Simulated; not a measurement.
# BSb, r2SCAN: a self-consistent calculation at fixed positions

Program: an electronic-structure code (development build), plane waves with its own PAW datasets. The cell is a known structure type with other elements put in, then strained and with its atoms displaced. It was generated, and needn't be a real material.

## Input

Lengths are in Å, energies in eV and positions fractional. Keys for the starting density, mixing and convergence are left out.

```yaml
crystal:
  lattice:
    - [-0.056234, 2.864926, 2.769348]
    - [2.745792, 0.035635, 2.677479]
    - [2.831292, 2.858557, -0.049866]
  atoms:
    - { symbol: B, position: [0.006782, 0.012178, 0.979355] }
    - { symbol: Sb, position: [0.491058, 0.46927, 0.508484] }
kpoints:
  mp_grid: { grid: [6, 6, 6], shift: [0.5, 0.0, 0.0] }
magnetization:
  spin_polarized: false
scf:
  occupations: { method: fermi_dirac, width: 0.0404 }
  lower_state_search: "off"
hamiltonian:
  pseudopotentials: { kind: paw }
  xc: r2scan
basis:
  ecutwfc: 500
```

## Result

- Free energy: -6652.7710 eV per cell, -3326.3855 eV per atom (its zero depends on the PAW datasets)
- Energy extrapolated to zero smearing: -6652.7683 eV per cell
- Valence electrons: 18
- k-points at the start of the run: 108
- Spin: not polarised

Electrons near each atom are the smooth valence density's integral over a sphere (radii in Å: B 1.15, Sb 1.40). The spheres may overlap, only waves up to 11 Å⁻¹ are summed, and the values aren't ionic charges.

| Atom | Electrons |
|---|---|
| B 1 | 2.17 |
| Sb 2 | 12.84 |

Long-wave Fourier components of the smooth valence density, as the integral over the cell of the density times exp(-iG·r), in electrons:

| h k l | d, Å | Re | Im |
|---|---|---|---|
| 1 0 0 | 3.296 | -8.00 | -0.60 |
| 0 0 1 | 3.285 | -7.99 | 0.70 |
| 1 1 1 | 3.206 | -7.69 | -1.80 |
| 0 1 0 | 3.152 | -7.63 | -1.87 |
| 1 0 1 | 2.844 | 9.53 | 0.12 |
| 0 1 1 | 2.814 | 9.35 | 1.22 |
| 1 1 0 | 2.745 | 8.92 | 1.87 |
| 1 0 -1 | 2.017 | 6.19 | 0.57 |
| 1 1 2 | 2.011 | 6.20 | 0.89 |
| 2 1 1 | 1.990 | 5.95 | 1.43 |
| 1 -1 0 | 1.989 | 6.12 | -0.78 |
| 0 1 -1 | 1.960 | 5.84 | 1.32 |
| 1 2 1 | 1.917 | 5.43 | 2.08 |
| 0 1 2 | 1.722 | -4.72 | -0.36 |

This state isn't known to be the ground state.
